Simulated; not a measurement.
# Rh3, PBE: a self-consistent calculation at fixed positions

Program: an electronic-structure code (development build), plane waves with its own PAW datasets. The cell is a crystal's, with a point defect. It was generated, and needn't be a real material.

## Input

Lengths are in Å, energies in eV and positions fractional. Keys for the starting density, mixing and convergence are left out.

```yaml
crystal:
  lattice:
    - [3.951995, -0.009547, 0.001456]
    - [-0.009547, 3.951428, -0.014891]
    - [0.001456, -0.014891, 3.949023]
  atoms:
    - { symbol: Rh, position: [0.970329, 0.491919, 0.595959] }
    - { symbol: Rh, position: [0.524309, 0.936814, 0.498007] }
    - { symbol: Rh, position: [0.443167, 0.506314, 0.107421] }
kpoints:
  mp_grid: { grid: [5, 5, 5], shift: [0.0, 0.0, 0.0] }
magnetization:
  spin_polarized: false
scf:
  occupations: { method: tetrahedron }
  lower_state_search: "off"
hamiltonian:
  pseudopotentials: { kind: paw }
  xc: pbe
basis:
  ecutwfc: 420
```

## Result

- Free energy: -19205.4021 eV per cell, -6401.8007 eV per atom (its zero depends on the PAW datasets)
- Valence electrons: 51
- k-points at the start of the run: 63
- Spin: not polarised

Electrons near each atom are the smooth valence density's integral over a sphere (radii in Å: Rh 1.40). The spheres may overlap, only waves up to 11 Å⁻¹ are summed, and the values aren't ionic charges.

| Atom | Electrons |
|---|---|
| Rh 1 | 15.99 |
| Rh 2 | 16.11 |
| Rh 3 | 16.10 |

Long-wave Fourier components of the smooth valence density, as its integral over the cell times exp(-iG·r), in electrons:

| h k l | d, Å | Re | Im |
|---|---|---|---|
| 1 0 0 | 3.952 | -12.0 | -0.13 |
| 0 1 0 | 3.951 | -13.7 | 4.85 |
| 0 0 1 | 3.949 | -13.3 | -0.95 |
| 0 1 -1 | 2.804 | -9.29 | -3.63 |
| 1 -1 0 | 2.801 | -9.18 | 7.78 |
| 1 0 1 | 2.794 | -8.69 | 5.80 |
| 1 0 -1 | 2.792 | -2.25 | -17.3 |
| 1 1 0 | 2.788 | -9.82 | -1.68 |
| 0 1 1 | 2.783 | -8.13 | -2.68 |
| 1 -1 1 | 2.291 | 21.9 | -9.93 |
| 1 1 -1 | 2.283 | 17.5 | 14.5 |
| 1 -1 -1 | 2.278 | 16.5 | 8.14 |
| 1 1 1 | 2.272 | 22.6 | -3.62 |
| 2 0 0 | 1.976 | 17.3 | 4.72 |

This state isn't known to be the ground state.
